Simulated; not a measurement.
# As2CaHgCu, r2SCAN: a self-consistent calculation at fixed positions

Program: an electronic-structure code (development build), plane waves with its own PAW datasets. The cell is a crystal's, with a point defect. It was generated, and needn't be a real material.

## Input

Lengths are in Å, energies in eV and positions fractional. Keys for the starting density, mixing and convergence are left out.

```yaml
crystal:
  lattice:
    - [4.144687, 0.021527, -0.009552]
    - [-2.053701, 3.57647, 0.008657]
    - [-0.016089, 0.007547, 7.028344]
  atoms:
    - { symbol: As, position: [0.296679, 0.64445, 0.253537] }
    - { symbol: As, position: [0.677493, 0.337221, 0.743223] }
    - { symbol: Ca, position: [0.981759, 0.979894, 0.995614] }
    - { symbol: Hg, position: [0.342571, 0.691683, 0.637144] }
    - { symbol: Cu, position: [0.662924, 0.343022, 0.330968] }
kpoints:
  mp_grid: { grid: [5, 5, 3], shift: [0.5, 0.0, 0.0] }
magnetization:
  spin_polarized: false
scf:
  occupations: { method: cold, width: 0.2628 }
  lower_state_search: "off"
hamiltonian:
  pseudopotentials: { kind: paw }
  xc: r2scan
basis:
  ecutwfc: 500
```

## Result

- Free energy: -32011.6950 eV per cell, -6402.3390 eV per atom (its zero depends on the PAW datasets)
- Energy extrapolated to zero smearing: -32011.7032 eV per cell
- Valence electrons: 79
- k-points at the start of the run: 38
- Spin: not polarised

Electrons near each atom are the smooth valence density's integral over a sphere (radii in Å: As 1.40, Ca 1.40, Hg 1.40, Cu 1.40). The spheres may overlap, only waves up to 11 Å⁻¹ are summed, and the values aren't ionic charges.

| Atom | Electrons |
|---|---|
| As 1 | 14.24 |
| As 2 | 14.39 |
| Ca 3 | 8.47 |
| Hg 4 | 18.86 |
| Cu 5 | 18.50 |

Long-wave Fourier components of the smooth valence density, as its integral over the cell times exp(-iG·r), in electrons:

| h k l | d, Å | Re | Im |
|---|---|---|---|
| 0 0 1 | 7.028 | -12.8 | -1.72 |
| 1 0 0 | 3.605 | -17.8 | 1.56 |
| 0 1 0 | 3.587 | -20.1 | 0.28 |
| 1 -1 0 | 3.573 | -21.0 | -3.02 |
| 0 0 2 | 3.514 | -26.2 | -0.78 |
| 1 0 -1 | 3.211 | 14.6 | 1.57 |
| 1 0 1 | 3.204 | 14.5 | 1.32 |
| 0 1 1 | 3.198 | 10.2 | 3.80 |
| 0 1 -1 | 3.192 | 16.2 | -5.76 |
| 1 -1 -1 | 3.191 | 16.8 | -0.56 |
| 1 -1 1 | 3.178 | 11.7 | 0.07 |
| 1 0 -2 | 2.520 | 33.2 | -3.90 |
| 0 1 2 | 2.513 | 37.4 | 3.36 |
| 1 0 2 | 2.513 | -1.70 | -3.22 |

This state isn't known to be the ground state.
